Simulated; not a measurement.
# Sr2F2TlCl, r2SCAN: a self-consistent calculation at fixed positions

Program: an electronic-structure code (development build), plane waves with its own PAW datasets. The cell is a stack of two films. It was generated, and needn't be a real material.

## Input

Lengths are in Å, energies in eV and positions fractional. Keys for the starting density, mixing and convergence are left out.

```yaml
crystal:
  lattice:
    - [4.030581, 0.007676, -0.000667]
    - [0.010856, 5.693374, 0.00703]
    - [-0.001264, 0.009427, 7.614674]
  atoms:
    - { symbol: Sr, position: [0.819607, 0.996229, 0.142425] }
    - { symbol: Sr, position: [0.362968, 0.470575, 0.419958] }
    - { symbol: F, position: [0.868025, 0.463313, 0.184332] }
    - { symbol: F, position: [0.397673, 0.931322, 0.438235] }
    - { symbol: Tl, position: [0.155692, 0.605894, 0.750993] }
    - { symbol: Cl, position: [0.709134, 0.09758, 0.76693] }
kpoints:
  mp_grid: { grid: [5, 3, 3], shift: [0.5, 0.0, 0.5] }
magnetization:
  spin_polarized: false
scf:
  occupations: { method: fermi_dirac }
  lower_state_search: "off"
hamiltonian:
  pseudopotentials: { kind: paw }
  xc: r2scan
basis:
  ecutwfc: 500
```

## Result

- Free energy: -21278.0542 eV per cell, -3546.3424 eV per atom (its zero depends on the PAW datasets)
- Energy extrapolated to zero smearing: -21278.0105 eV per cell
- Valence electrons: 54
- k-points at the start of the run: 23
- Spin: not polarised

Electrons near each atom are the smooth valence density's integral over a sphere (radii in Å: Sr 1.40, F 0.96, Tl 1.40, Cl 1.28). The spheres may overlap, only waves up to 11 Å⁻¹ are summed, and the values aren't ionic charges.

| Atom | Electrons |
|---|---|
| Sr 1 | 7.92 |
| Sr 2 | 8.01 |
| F 3 | 6.68 |
| F 4 | 6.66 |
| Tl 5 | 11.24 |
| Cl 6 | 6.18 |

Long-wave Fourier components of the smooth valence density, as its integral over the cell times exp(-iG·r), in electrons:

| h k l | d, Å | Re | Im |
|---|---|---|---|
| 0 0 1 | 7.615 | -4.91 | -1.38 |
| 0 1 0 | 5.693 | -3.87 | 3.32 |
| 0 1 1 | 4.565 | -1.26 | -3.96 |
| 0 1 -1 | 4.554 | 6.01 | -0.49 |
| 1 0 0 | 4.031 | 1.49 | -0.98 |
| 0 0 2 | 3.807 | -10.9 | 0.03 |
| 1 0 -1 | 3.563 | 3.40 | 10.7 |
| 1 0 1 | 3.562 | 17.5 | 13.7 |
| 1 1 0 | 3.296 | 1.00 | 10.2 |
| 1 -1 0 | 3.284 | -14.6 | 8.19 |
| 0 1 2 | 3.168 | 5.17 | -0.55 |
| 0 1 -2 | 3.161 | 7.79 | 0.26 |
| 1 1 1 | 3.026 | -10.5 | 4.73 |
| 1 1 -1 | 3.023 | 12.1 | -0.59 |

This state isn't known to be the ground state.
